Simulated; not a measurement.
# B2Os3Lu, r2SCAN: a self-consistent calculation at fixed positions

Program: an electronic-structure code (development build), plane waves with its own PAW datasets. The cell is strained, with displaced atoms. It was generated, and needn't be a real material.

## Input

Lengths are in Å, energies in eV and positions fractional. Keys for the starting density, mixing and convergence are left out.

```yaml
crystal:
  lattice:
    - [5.49551, 0.01404, -0.022583]
    - [-2.735596, 4.687855, 0.025476]
    - [-0.012685, 0.0092, 3.061722]
  atoms:
    - { symbol: B, position: [0.337356, 0.687588, 0.051303] }
    - { symbol: B, position: [0.669778, 0.321298, 0.042051] }
    - { symbol: Os, position: [0.525677, 0.00284, 0.438314] }
    - { symbol: Os, position: [0.530123, 0.500236, 0.498579] }
    - { symbol: Os, position: [0.01508, 0.497369, 0.462929] }
    - { symbol: Lu, position: [0.996674, 0.976273, 0.966846] }
kpoints:
  mp_grid: { grid: [4, 4, 6], shift: [0.5, 0.5, 0.5] }
magnetization:
  spin_polarized: false
scf:
  occupations: { method: fermi_dirac }
  lower_state_search: "off"
hamiltonian:
  pseudopotentials: { kind: paw }
  xc: r2scan
basis:
  ecutwfc: 500
```

## Result

- Free energy: -49250.5548 eV per cell, -8208.4258 eV per atom (its zero depends on the PAW datasets)
- Energy extrapolated to zero smearing: -49250.4993 eV per cell
- Valence electrons: 79
- k-points at the start of the run: 48
- Spin: not polarised

Electrons near each atom are the smooth valence density's integral over a sphere (radii in Å: B 1.15, Os 1.40, Lu 1.40). The spheres may overlap, only waves up to 11 Å⁻¹ are summed, and the values aren't ionic charges.

| Atom | Electrons |
|---|---|
| B 1 | 3.54 |
| B 2 | 3.63 |
| Os 3 | 15.54 |
| Os 4 | 15.21 |
| Os 5 | 15.32 |
| Lu 6 | 22.96 |

Long-wave Fourier components of the smooth valence density, as its integral over the cell times exp(-iG·r), in electrons:

| h k l | d, Å | Re | Im |
|---|---|---|---|
| 1 0 0 | 4.753 | 6.54 | 3.72 |
| 1 -1 0 | 4.732 | 5.67 | -1.87 |
| 0 1 0 | 4.695 | 6.40 | 2.76 |
| 0 0 1 | 3.062 | -7.17 | -3.14 |
| 2 -1 0 | 2.748 | 10.5 | 0.59 |
| 1 1 0 | 2.726 | 9.90 | 3.23 |
| 1 -2 0 | 2.714 | 9.61 | -2.78 |
| 1 -1 -1 | 2.583 | 19.7 | -10.6 |
| 1 0 -1 | 2.579 | 21.1 | -6.30 |
| 0 1 1 | 2.572 | 21.7 | 4.89 |
| 1 0 1 | 2.569 | 21.4 | 3.26 |
| 1 -1 1 | 2.559 | 21.7 | 5.82 |
| 0 1 -1 | 2.557 | 22.5 | 0.09 |
| 2 0 0 | 2.377 | 33.2 | -5.33 |

This state isn't known to be the ground state.
